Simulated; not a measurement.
# YSi2Ni2, r2SCAN: a self-consistent calculation at fixed positions

Program: an electronic-structure code (development build), plane waves with its own PAW datasets. The cell is a known structure type with other elements put in, then strained and with its atoms displaced. It was generated, and needn't be a real material.

## Input

Lengths are in Å, energies in eV and positions fractional. Keys for the starting density, mixing and convergence are left out.

```yaml
crystal:
  lattice:
    - [0.095217, 4.113252, -0.024196]
    - [3.992445, 0.095217, -0.037708]
    - [2.086927, 2.131887, -4.675817]
  atoms:
    - { symbol: "Y", position: [0.007352, 0.025513, 0.990394] }
    - { symbol: Si, position: [0.38153, 0.396107, 0.243631] }
    - { symbol: Si, position: [0.625922, 0.613967, 0.752129] }
    - { symbol: Ni, position: [0.751269, 0.244234, 0.505065] }
    - { symbol: Ni, position: [0.206792, 0.721554, 0.515103] }
kpoints:
  mp_grid: { grid: [5, 5, 4], shift: [0.5, 0.0, 0.5] }
magnetization:
  spin_polarized: false
scf:
  occupations: { method: fermi_dirac }
  lower_state_search: "off"
hamiltonian:
  pseudopotentials: { kind: paw }
  xc: r2scan
basis:
  ecutwfc: 500
```

## Result

- Free energy: -16832.4432 eV per cell, -3366.4886 eV per atom (its zero depends on the PAW datasets)
- Energy extrapolated to zero smearing: -16832.4023 eV per cell
- Valence electrons: 55
- k-points at the start of the run: 50
- Spin: not polarised

Electrons near each atom are the smooth valence density's integral over a sphere (radii in Å: Y 1.40, Si 1.40, Ni 1.38). The spheres may overlap, only waves up to 11 Å⁻¹ are summed, and the values aren't ionic charges.

| Atom | Electrons |
|---|---|
| Y 1 | 8.89 |
| Si 2 | 3.71 |
| Si 3 | 3.87 |
| Ni 4 | 17.96 |
| Ni 5 | 18.01 |

Long-wave Fourier components of the smooth valence density, as its integral over the cell times exp(-iG·r), in electrons:

| h k l | d, Å | Re | Im |
|---|---|---|---|
| 0 0 1 | 4.644 | -23.9 | 2.50 |
| 1 0 1 | 3.774 | 0.73 | -0.10 |
| 1 0 0 | 3.743 | 8.11 | 0.31 |
| 0 1 1 | 3.690 | 5.33 | -0.56 |
| 0 1 0 | 3.641 | 1.53 | -1.18 |
| 1 1 1 | 2.932 | -19.1 | -5.54 |
| 1 -1 0 | 2.797 | -19.9 | -0.09 |
| 1 1 2 | 2.503 | 28.3 | 2.43 |
| 1 0 2 | 2.486 | 6.65 | 0.30 |
| 0 1 2 | 2.468 | 4.55 | -0.17 |
| 1 0 -1 | 2.460 | 0.54 | -1.27 |
| 1 1 0 | 2.455 | 27.2 | 4.86 |
| 0 1 -1 | 2.424 | 6.79 | -0.46 |
| 1 -1 -1 | 2.402 | 27.6 | 2.30 |

This state isn't known to be the ground state.
